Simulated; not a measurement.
# Si4Tb2Pd4, PBE +U: a self-consistent calculation at fixed positions

Program: an electronic-structure code (development build), plane waves with its own PAW datasets. The cell is a known structure type with other elements put in, at an estimated volume. It was generated, and needn't be a real material.

## Input

Lengths are in Å, energies in eV and positions fractional. Keys for the starting density, mixing and convergence are left out.

```yaml
crystal:
  lattice:
    - [0.0, 4.3255855, 0.0]
    - [4.3255855, 0.0, 0.0]
    - [4.32558651, 4.32558651, -10.09610055]
  atoms:
    - { symbol: Si, position: [0.383, 0.383, 0.117] }
    - { symbol: Si, position: [0.383, 0.383, 0.617] }
    - { symbol: Si, position: [0.617, 0.617, 0.383] }
    - { symbol: Si, position: [0.617, 0.617, 0.883] }
    - { symbol: Tb, position: [0.0, 0.0, 0.0], spin: 6.0 }
    - { symbol: Tb, position: [0.0, 0.0, 0.5], spin: 6.0 }
    - { symbol: Pd, position: [0.75, 0.25, 0.25], spin: 1.0 }
    - { symbol: Pd, position: [0.75, 0.25, 0.75], spin: 1.0 }
    - { symbol: Pd, position: [0.25, 0.75, 0.25], spin: 1.0 }
    - { symbol: Pd, position: [0.25, 0.75, 0.75], spin: 1.0 }
kpoints:
  mp_grid: { grid: [5, 5, 2], shift: [0.5, 0.5, 0.5] }
magnetization:
  spin_polarized: true
scf:
  occupations: { method: fermi_dirac }
  lower_state_search: full
hamiltonian:
  pseudopotentials: { kind: paw }
  xc: pbe
  hubbard:
    projectors: all-electron-ortho-atomic
    sites: [{ species: Tb, l: f, u_eff: 5.72 }]
basis:
  ecutwfc: 420
```

## Result

- Free energy: -50330.2429 eV per cell, -5033.0243 eV per atom (its zero depends on the PAW datasets)
- Energy extrapolated to zero smearing: -50330.1496 eV per cell
- Valence electrons: 126
- k-points at the start of the run: 25 (the crystal's symmetry wasn't imposed)
- Spin: collinear
- Total spin moment of the cell: about 0.0 μB

Electrons near each atom are the smooth valence density's integral over a sphere (radii in Å: Si 1.40, Tb 1.40, Pd 1.40). The spheres may overlap, only waves up to 11 Å⁻¹ are summed, and the values aren't ionic charges. The spin moments are the program's own, from other spheres that don't overlap.

| Atom | Electrons | Spin moment, μB |
|---|---|---|
| Si 1 | 3.46 | 0.01 |
| Si 2 | 3.46 | -0.01 |
| Si 3 | 3.46 | -0.01 |
| Si 4 | 3.46 | 0.01 |
| Tb 5 | 16.55 | -6.10 |
| Tb 6 | 16.55 | 6.10 |
| Pd 7 | 17.37 | 0.00 |
| Pd 8 | 17.37 | 0.00 |
| Pd 9 | 17.37 | 0.00 |
| Pd 10 | 17.37 | 0.00 |

Long-wave Fourier components of the smooth valence density, as its integral over the cell times exp(-iG·r), in electrons:

| h k l | d, Å | Re | Im |
|---|---|---|---|
| 0 0 2 | 5.048 | -29.4 | 0.00 |
| 1 0 2 | 3.976 | 21.7 | 0.00 |
| 0 1 2 | 3.976 | 21.7 | 0.00 |
| 1 0 0 | 3.976 | 21.7 | 0.00 |
| 0 1 0 | 3.976 | 21.7 | 0.00 |
| 1 -1 0 | 3.059 | -19.7 | 0.00 |
| 1 1 2 | 3.059 | -19.7 | 0.00 |
| 1 0 4 | 2.656 | 22.1 | 0.00 |
| 0 1 4 | 2.656 | 22.1 | 0.00 |
| 0 1 -2 | 2.656 | 22.2 | 0.00 |
| 1 0 -2 | 2.656 | 22.1 | 0.00 |
| 1 1 4 | 2.616 | 61.8 | 0.00 |
| 1 -1 2 | 2.616 | 61.8 | 0.00 |
| 1 -1 -2 | 2.616 | 61.7 | 0.00 |

This state isn't known to be the ground state. An open f shell has many self-consistent states, and a run often ends in a higher one.
